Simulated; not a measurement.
# ThAs2, a composed functional: a self-consistent calculation at fixed positions

Program: an electronic-structure code (development build), plane waves with its own PAW datasets. The cell is a known structure type with other elements put in, then strained and with its atoms displaced. It was generated, and needn't be a real material.

## Input

Lengths are in Å, energies in eV and positions fractional. Keys for the starting density, mixing and convergence are left out.

```yaml
crystal:
  lattice:
    - [2.09191, 3.56956, -0.02808]
    - [-2.061711, 3.552125, 0.03327]
    - [-0.070432, 0.00344, 4.721755]
  atoms:
    - { symbol: Th, position: [0.000965, 0.002248, 0.995103] }
    - { symbol: As, position: [0.310599, 0.331302, 0.494712] }
    - { symbol: As, position: [0.687942, 0.648301, 0.507722] }
kpoints:
  mp_grid: { grid: [5, 5, 4], shift: [0.0, 0.0, 0.0] }
magnetization:
  spin_polarized: false
scf:
  occupations: { method: fermi_dirac }
  lower_state_search: "off"
hamiltonian:
  pseudopotentials: { kind: paw }
  xc: { exchange: rpw86, correlation: pbe }
basis:
  ecutwfc: 420
```

## Result

- Free energy: -23107.6015 eV per cell, -7702.5338 eV per atom (its zero depends on the PAW datasets)
- Energy extrapolated to zero smearing: -23107.5587 eV per cell
- Valence electrons: 42
- k-points at the start of the run: 51
- Spin: not polarised

Electrons near each atom are the smooth valence density's integral over a sphere (radii in Å: Th 1.40, As 1.40). The spheres may overlap, only waves up to 11 Å⁻¹ are summed, and the values aren't ionic charges.

| Atom | Electrons |
|---|---|
| Th 1 | 8.50 |
| As 2 | 14.45 |
| As 3 | 14.45 |

Long-wave Fourier components of the smooth valence density, as its integral over the cell times exp(-iG·r), in electrons:

| h k l | d, Å | Re | Im |
|---|---|---|---|
| 0 0 1 | 4.720 | -17.8 | 0.42 |
| 1 0 0 | 3.600 | -3.20 | -0.07 |
| 0 1 0 | 3.574 | -6.99 | -0.86 |
| 1 1 0 | 3.561 | -7.65 | -0.99 |
| 1 0 -1 | 2.898 | 11.6 | -0.04 |
| 0 1 1 | 2.886 | 13.5 | 0.62 |
| 1 1 1 | 2.845 | 15.1 | 0.76 |
| 1 1 -1 | 2.840 | 13.8 | 0.62 |
| 1 0 1 | 2.829 | 9.80 | 0.07 |
| 0 1 -1 | 2.814 | 14.3 | 0.64 |
| 0 0 2 | 2.360 | 18.7 | -0.12 |
| 1 -1 0 | 2.076 | 16.0 | -0.87 |
| 2 1 0 | 2.068 | 15.8 | 1.03 |
| 1 2 0 | 2.053 | 15.8 | 1.91 |

This state isn't known to be the ground state.
